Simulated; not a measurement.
# La4AgNbO8, r2SCAN: a self-consistent calculation at fixed positions

Program: an electronic-structure code (development build), plane waves with its own PAW datasets. The cell is a known structure type with other elements put in, at an estimated volume. It was generated, and needn't be a real material.

## Input

Lengths are in Å, energies in eV and positions fractional. Keys for the starting density, mixing and convergence are left out.

```yaml
crystal:
  lattice:
    - [-5.318389, 0.0, 0.0]
    - [0.0, -5.31768, 0.0]
    - [0.0, 2.65884, 6.660468]
  atoms:
    - { symbol: La, position: [0.0, 0.3622, 0.7244] }
    - { symbol: La, position: [0.0, 0.6378, 0.2756] }
    - { symbol: La, position: [0.5, 0.8622, 0.7244] }
    - { symbol: La, position: [0.5, 0.1378, 0.2756] }
    - { symbol: Ag, position: [0.0, 0.0, 0.0] }
    - { symbol: Nb, position: [0.5, 0.5, 0.0] }
    - { symbol: O, position: [0.752, 0.767, 0.0] }
    - { symbol: O, position: [0.248, 0.233, 0.0] }
    - { symbol: O, position: [0.752, 0.233, 0.0] }
    - { symbol: O, position: [0.248, 0.767, 0.0] }
    - { symbol: O, position: [0.0, 0.1808, 0.3616] }
    - { symbol: O, position: [0.0, 0.8192, 0.6384] }
    - { symbol: O, position: [0.5, 0.6808, 0.3616] }
    - { symbol: O, position: [0.5, 0.3192, 0.6384] }
kpoints:
  mp_grid: { grid: [4, 4, 3], shift: [0.5, 0.5, 0.5] }
magnetization:
  spin_polarized: false
scf:
  occupations: { method: fermi_dirac }
  lower_state_search: "off"
hamiltonian:
  pseudopotentials: { kind: paw }
  xc: r2scan
basis:
  ecutwfc: 500
```

## Result

- Free energy: -41787.0765 eV per cell, -2984.7912 eV per atom (its zero depends on the PAW datasets)
- Energy extrapolated to zero smearing: -41786.9643 eV per cell
- Valence electrons: 124
- k-points at the start of the run: 12
- Spin: not polarised

Electrons near each atom are the smooth valence density's integral over a sphere (radii in Å: La 1.40, Ag 1.40, Nb 1.40, O 0.95). The spheres may overlap, only waves up to 11 Å⁻¹ are summed, and the values aren't ionic charges.

| Atom | Electrons |
|---|---|
| La 1 | 8.24 |
| La 2 | 8.24 |
| La 3 | 8.25 |
| La 4 | 8.25 |
| Ag 5 | 20.11 |
| Nb 6 | 12.32 |
| O 7 | 5.96 |
| O 8 | 5.96 |
| O 9 | 5.96 |
| O 10 | 5.96 |
| O 11 | 5.65 |
| O 12 | 5.65 |
| O 13 | 5.65 |
| O 14 | 5.65 |

Long-wave Fourier components of the smooth valence density, as its integral over the cell times exp(-iG·r), in electrons:

| h k l | d, Å | Re | Im |
|---|---|---|---|
| 0 0 1 | 6.660 | 30.8 | 0.00 |
| 1 0 0 | 5.318 | 6.47 | 0.00 |
| 0 1 0 | 4.939 | 8.46 | 0.00 |
| 0 1 -1 | 4.939 | 8.46 | 0.00 |
| 1 0 1 | 4.156 | 6.23 | 0.00 |
| 1 0 -1 | 4.156 | 6.23 | 0.00 |
| 1 1 0 | 3.619 | 17.0 | 0.00 |
| 1 1 -1 | 3.619 | 17.0 | 0.00 |
| 1 -1 0 | 3.619 | 17.0 | 0.00 |
| 1 -1 1 | 3.619 | 17.0 | 0.00 |
| 0 1 1 | 3.408 | 7.87 | 0.00 |
| 0 1 -2 | 3.408 | 7.87 | 0.00 |
| 0 0 2 | 3.330 | 18.9 | 0.00 |
| 1 1 1 | 2.870 | 14.4 | 0.00 |

This state isn't known to be the ground state.
